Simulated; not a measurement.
# Mn2P2Rb2, r2SCAN: a self-consistent calculation at fixed positions

Program: an electronic-structure code (development build), plane waves with its own PAW datasets. The cell is a slab in vacuum. It was generated, and needn't be a real material.

## Input

Lengths are in Å, energies in eV and positions fractional. Keys for the starting density, mixing and convergence are left out.

```yaml
crystal:
  lattice:
    - [7.616385, 0.0, 0.0]
    - [-0.050975, 4.199582, 0.0]
    - [0.0, 0.0, 19.479078]
  atoms:
    - { symbol: Mn, position: [0.97622, 0.971659, 0.059903], spin: 4.5 }
    - { symbol: Mn, position: [0.001114, 0.488522, 0.169096], spin: -4.5 }
    - { symbol: P, position: [0.156284, 0.003446, 0.163914] }
    - { symbol: P, position: [0.798553, 0.436785, 0.046211] }
    - { symbol: Rb, position: [0.651051, 0.955584, 0.15886] }
    - { symbol: Rb, position: [0.372802, 0.444491, 0.050308] }
kpoints:
  mp_grid: { grid: [3, 4, 1], shift: [0.0, 0.0, 0.0] }
magnetization:
  spin_polarized: true
scf:
  occupations: { method: fermi_dirac }
hamiltonian:
  pseudopotentials: { kind: paw }
  xc: r2scan
basis:
  ecutwfc: 500
```

## Result

- Free energy: -15882.8144 eV per cell, -2647.1357 eV per atom (its zero depends on the PAW datasets)
- Energy extrapolated to zero smearing: -15882.8074 eV per cell
- Valence electrons: 58
- k-points at the start of the run: 7
- Spin: collinear
- Total spin moment of the cell: about 0.0 μB

Electrons near each atom are the smooth valence density's integral over a sphere (radii in Å: Mn 1.40, P 1.39, Rb 1.40). The spheres may overlap, only waves up to 11 Å⁻¹ are summed, and the values aren't ionic charges. The spin moments are the program's own, from other spheres that don't overlap.

| Atom | Electrons | Spin moment, μB |
|---|---|---|
| Mn 1 | 14.08 | 3.99 |
| Mn 2 | 14.04 | -3.99 |
| P 3 | 4.57 | 0.02 |
| P 4 | 4.44 | -0.03 |
| Rb 5 | 7.51 | -0.01 |
| Rb 6 | 7.48 | 0.01 |

Long-wave Fourier components of the smooth valence density, as the integral over the cell of the density times exp(-iG·r), in electrons:

| h k l | d, Å | Re | Im |
|---|---|---|---|
| 0 0 1 | 19.479 | 41.4 | -34.1 |
| 0 0 2 | 9.739 | 7.87 | -41.0 |
| 1 0 0 | 7.616 | 21.9 | 3.33 |
| 1 0 1 | 7.093 | 16.7 | -11.9 |
| 1 0 -1 | 7.093 | 12.7 | 16.7 |
| 0 0 3 | 6.493 | -12.3 | -22.3 |
| 1 0 2 | 5.999 | 2.94 | -16.2 |
| 1 0 -2 | 5.999 | -2.29 | 16.7 |
| 1 0 3 | 4.941 | -6.25 | -9.15 |
| 1 0 -3 | 4.941 | -8.92 | 6.01 |
| 0 0 4 | 4.870 | -7.92 | -2.99 |
| 0 1 0 | 4.200 | 0.20 | -0.43 |
| 0 1 1 | 4.105 | 2.15 | 0.61 |
| 0 1 -1 | 4.105 | 1.47 | -1.91 |

This state isn't known to be the ground state.
